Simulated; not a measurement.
# Sr7Sn14Ag14, PBE: a self-consistent calculation at fixed positions

Program: an electronic-structure code (development build), plane waves with its own PAW datasets. The cell is a slab in vacuum. It was generated, and needn't be a real material.

## Input

Lengths are in Å, energies in eV and positions fractional. Keys for the starting density, mixing and convergence are left out.

```yaml
crystal:
  lattice:
    - [4.548265, 0.0, 0.0]
    - [-0.033244, 4.719113, 0.0]
    - [0.0, 0.0, 52.437806]
  atoms:
    - { symbol: Sr, position: [0.290121, 0.664857, 0.074944] }
    - { symbol: Sr, position: [0.841264, 0.057052, 0.187235] }
    - { symbol: Sr, position: [0.283056, 0.669553, 0.30945] }
    - { symbol: Sr, position: [0.850009, 0.060911, 0.419788] }
    - { symbol: Sr, position: [0.355508, 0.560804, 0.542259] }
    - { symbol: Sr, position: [0.807277, 0.98463, 0.651077] }
    - { symbol: Sr, position: [0.352877, 0.439377, 0.768512] }
    - { symbol: Sn, position: [0.808071, 0.16975, 0.101871] }
    - { symbol: Sn, position: [0.372734, 0.619291, 0.211759] }
    - { symbol: Sn, position: [0.837011, 0.085428, 0.333083] }
    - { symbol: Sn, position: [0.367309, 0.557287, 0.447511] }
    - { symbol: Sn, position: [0.843885, 0.944007, 0.56969] }
    - { symbol: Sn, position: [0.228227, 0.585878, 0.676285] }
    - { symbol: Sn, position: [0.886445, 0.968885, 0.791896] }
    - { symbol: Sn, position: [0.844279, 0.105918, 0.038365] }
    - { symbol: Sn, position: [0.276983, 0.667314, 0.167001] }
    - { symbol: Sn, position: [0.898818, 0.082211, 0.277802] }
    - { symbol: Sn, position: [0.277826, 0.581043, 0.392516] }
    - { symbol: Sn, position: [0.754851, 0.044615, 0.511283] }
    - { symbol: Sn, position: [0.270658, 0.487972, 0.624476] }
    - { symbol: Sn, position: [0.850783, 0.948884, 0.743197] }
    - { symbol: Ag, position: [0.843085, 0.704367, 0.017455] }
    - { symbol: Ag, position: [0.244407, 0.122983, 0.125129] }
    - { symbol: Ag, position: [0.913064, 0.672265, 0.246128] }
    - { symbol: Ag, position: [0.403209, 0.036058, 0.358129] }
    - { symbol: Ag, position: [0.877138, 0.471185, 0.482089] }
    - { symbol: Ag, position: [0.324273, 0.026638, 0.593058] }
    - { symbol: Ag, position: [0.859099, 0.489349, 0.715529] }
    - { symbol: Ag, position: [0.314346, 0.215087, 0.015791] }
    - { symbol: Ag, position: [0.868387, 0.651515, 0.131351] }
    - { symbol: Ag, position: [0.384231, 0.062577, 0.247104] }
    - { symbol: Ag, position: [0.799701, 0.576554, 0.365088] }
    - { symbol: Ag, position: [0.375269, 0.117354, 0.478849] }
    - { symbol: Ag, position: [0.805948, 0.475329, 0.5902] }
    - { symbol: Ag, position: [0.409226, 0.947027, 0.709772] }
kpoints:
  mp_grid: { grid: [4, 4, 1], shift: [0.5, 0.5, 0.0] }
magnetization:
  spin_polarized: false
scf:
  occupations: { method: fermi_dirac }
  lower_state_search: "off"
hamiltonian:
  pseudopotentials: { kind: paw }
  xc: pbe
basis:
  ecutwfc: 420
```

## Result

- Free energy: -215416.9999 eV per cell, -6154.7714 eV per atom (its zero depends on the PAW datasets)
- Energy extrapolated to zero smearing: -215416.7709 eV per cell
- Valence electrons: 532
- k-points at the start of the run: 8
- Spin: not polarised

Electrons near each atom are the smooth valence density's integral over a sphere (radii in Å: Sr 1.40, Sn 1.40, Ag 1.40). The spheres may overlap, only waves up to 11 Å⁻¹ are summed, and the values aren't ionic charges.

| Atom | Electrons |
|---|---|
| Sr 1 | 7.98 |
| Sr 2 | 8.08 |
| Sr 3 | 8.06 |
| Sr 4 | 8.00 |
| Sr 5 | 8.04 |
| Sr 6 | 8.04 |
| Sr 7 | 8.01 |
| Sn 8 | 12.44 |
| Sn 9 | 12.48 |
| Sn 10 | 12.46 |
| Sn 11 | 12.28 |
| Sn 12 | 12.52 |
| Sn 13 | 12.37 |
| Sn 14 | 12.28 |
| Sn 15 | 12.67 |
| Sn 16 | 12.52 |
| Sn 17 | 12.35 |
| Sn 18 | 12.33 |
| Sn 19 | 12.36 |
| Sn 20 | 12.31 |
| Sn 21 | 12.46 |
| Ag 22 | 18.26 |
| Ag 23 | 18.22 |
| Ag 24 | 18.10 |
| Ag 25 | 18.23 |
| Ag 26 | 18.09 |
| Ag 27 | 18.21 |
| Ag 28 | 18.09 |
| Ag 29 | 18.06 |
| Ag 30 | 18.11 |
| Ag 31 | 18.06 |
| Ag 32 | 18.14 |
| Ag 33 | 18.19 |
| Ag 34 | 18.23 |
| Ag 35 | 18.09 |

Long-wave Fourier components of the smooth valence density, as its integral over the cell times exp(-iG·r), in electrons:

| h k l | d, Å | Re | Im |
|---|---|---|---|
| 0 0 1 | 52.438 | -90.0 | -72.3 |
| 0 0 2 | 26.219 | -18.2 | -95.5 |
| 0 0 3 | 17.479 | 32.5 | -56.9 |
| 0 0 4 | 13.110 | 33.7 | -19.5 |
| 0 0 5 | 10.488 | 13.2 | 13.3 |
| 0 0 6 | 8.740 | -6.98 | -19.0 |
| 0 0 7 | 7.491 | 24.1 | -32.1 |
| 0 0 8 | 6.555 | 86.6 | 48.1 |
| 0 0 9 | 5.826 | 4.77 | -147 |
| 0 0 10 | 5.244 | 19.5 | -13.8 |
| 0 0 11 | 4.767 | -10.4 | -26.0 |
| 0 1 0 | 4.719 | 26.4 | 16.5 |
| 0 1 1 | 4.700 | 20.8 | -5.92 |
| 0 1 -1 | 4.700 | 7.01 | 10.7 |

This state isn't known to be the ground state.
